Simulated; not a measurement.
# Mg2Br4, PBE: a self-consistent calculation at fixed positions

Program: an electronic-structure code (development build), plane waves with its own PAW datasets. The cell is strained, with displaced atoms. It was generated, and needn't be a real material.

## Input

Lengths are in Å, energies in eV and positions fractional. Keys for the starting density, mixing and convergence are left out.

```yaml
crystal:
  lattice:
    - [5.702195, 3.400724, -0.095283]
    - [-1.928387, 3.448624, -0.072182]
    - [-0.018978, -0.147902, 6.405749]
  atoms:
    - { symbol: Mg, position: [0.025391, 0.99414, 0.991559] }
    - { symbol: Mg, position: [0.498823, 0.470581, 0.995724] }
    - { symbol: Br, position: [0.159365, 0.486403, 0.251075] }
    - { symbol: Br, position: [0.690787, 0.022065, 0.256491] }
    - { symbol: Br, position: [0.321678, 0.962086, 0.767363] }
    - { symbol: Br, position: [0.83964, 0.517625, 0.76551] }
kpoints:
  mp_grid: { grid: [3, 5, 3], shift: [0.0, 0.0, 0.5] }
magnetization:
  spin_polarized: false
scf:
  occupations: { method: fermi_dirac }
  lower_state_search: "off"
hamiltonian:
  pseudopotentials: { kind: paw }
  xc: pbe
basis:
  ecutwfc: 420
```

## Result

- Free energy: -14989.0086 eV per cell, -2498.1681 eV per atom (its zero depends on the PAW datasets)
- Energy extrapolated to zero smearing: -14989.0086 eV per cell
- Valence electrons: 48
- k-points at the start of the run: 23
- Spin: not polarised

Electrons near each atom are the smooth valence density's integral over a sphere (radii in Å: Mg 1.40, Br 1.40). The spheres may overlap, only waves up to 11 Å⁻¹ are summed, and the values aren't ionic charges.

| Atom | Electrons |
|---|---|
| Mg 1 | 8.92 |
| Mg 2 | 8.75 |
| Br 3 | 6.11 |
| Br 4 | 6.08 |
| Br 5 | 6.15 |
| Br 6 | 6.12 |

Long-wave Fourier components of the smooth valence density, as its integral over the cell times exp(-iG·r), in electrons:

| h k l | d, Å | Re | Im |
|---|---|---|---|
| 1 0 0 | 6.635 | 1.53 | -1.22 |
| 0 0 1 | 6.401 | 18.6 | 0.55 |
| 1 0 -1 | 4.672 | -0.74 | -1.49 |
| 1 0 1 | 4.544 | 0.76 | -1.71 |
| 0 1 0 | 3.948 | 0.02 | -0.64 |
| 1 1 0 | 3.434 | 8.60 | 0.53 |
| 0 1 -1 | 3.416 | 2.08 | -1.06 |
| 1 -1 0 | 3.353 | 7.42 | -2.46 |
| 2 0 0 | 3.317 | 6.73 | -1.86 |
| 0 1 1 | 3.307 | -1.88 | -0.78 |
| 0 0 2 | 3.200 | 1.77 | 2.79 |
| 1 1 -1 | 3.085 | 3.07 | -0.79 |
| 1 -1 1 | 2.991 | 23.3 | -2.99 |
| 2 0 -1 | 2.979 | 22.5 | -2.37 |

This state isn't known to be the ground state.
